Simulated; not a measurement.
# Bi2Zn2Eu2, PBE: a self-consistent calculation at fixed positions

Program: an electronic-structure code (development build), plane waves with its own PAW datasets. The cell is a known structure type with other elements put in, then strained and with its atoms displaced. It was generated, and needn't be a real material.

## Input

Lengths are in Å, energies in eV and positions fractional. Keys for the starting density, mixing and convergence are left out.

```yaml
crystal:
  lattice:
    - [4.780488, -0.010599, -0.007556]
    - [-2.399423, 4.050385, -0.001765]
    - [-0.01261, -0.010681, 7.962017]
  atoms:
    - { symbol: Bi, position: [0.319777, 0.605727, 0.244513] }
    - { symbol: Bi, position: [0.683427, 0.372412, 0.747496] }
    - { symbol: Zn, position: [0.253964, 0.646567, 0.748638] }
    - { symbol: Zn, position: [0.711303, 0.345527, 0.220408] }
    - { symbol: Eu, position: [0.04963, 0.086684, 0.019882] }
    - { symbol: Eu, position: [0.9786, 0.01273, 0.483665] }
kpoints:
  mp_grid: { grid: [5, 5, 3], shift: [0.5, 0.5, 0.0] }
magnetization:
  spin_polarized: false
scf:
  occupations: { method: fermi_dirac }
  lower_state_search: "off"
hamiltonian:
  pseudopotentials: { kind: paw }
  xc: pbe
basis:
  ecutwfc: 420
```

## Result

- Free energy: -48951.8042 eV per cell, -8158.6340 eV per atom (its zero depends on the PAW datasets)
- Energy extrapolated to zero smearing: -48950.9462 eV per cell
- Valence electrons: 88
- k-points at the start of the run: 38
- Spin: not polarised

Electrons near each atom are the smooth valence density's integral over a sphere (radii in Å: Bi 1.40, Zn 1.40, Eu 1.40). The spheres may overlap, only waves up to 11 Å⁻¹ are summed, and the values aren't ionic charges.

| Atom | Electrons |
|---|---|
| Bi 1 | 13.14 |
| Bi 2 | 13.03 |
| Zn 3 | 11.38 |
| Zn 4 | 11.37 |
| Eu 5 | 14.86 |
| Eu 6 | 14.76 |

Long-wave Fourier components of the smooth valence density, as its integral over the cell times exp(-iG·r), in electrons:

| h k l | d, Å | Re | Im |
|---|---|---|---|
| 0 0 1 | 7.962 | 2.22 | -3.31 |
| 1 -1 0 | 4.124 | 3.30 | 4.76 |
| 1 0 0 | 4.107 | 12.3 | -2.32 |
| 0 1 0 | 4.045 | -4.45 | -8.59 |
| 0 0 2 | 3.981 | -15.8 | -5.24 |
| 1 -1 -1 | 3.664 | -7.34 | 4.47 |
| 1 -1 1 | 3.660 | 4.99 | -5.80 |
| 1 0 -1 | 3.656 | -1.46 | -3.29 |
| 1 0 1 | 3.644 | -0.41 | -3.97 |
| 0 1 -1 | 3.610 | 0.42 | -4.12 |
| 0 1 1 | 3.602 | -5.79 | -8.02 |
| 1 -1 -2 | 2.866 | 35.1 | 2.31 |
| 1 0 -2 | 2.865 | 24.1 | -1.53 |
| 1 -1 2 | 2.862 | 31.6 | 6.12 |

This state isn't known to be the ground state.
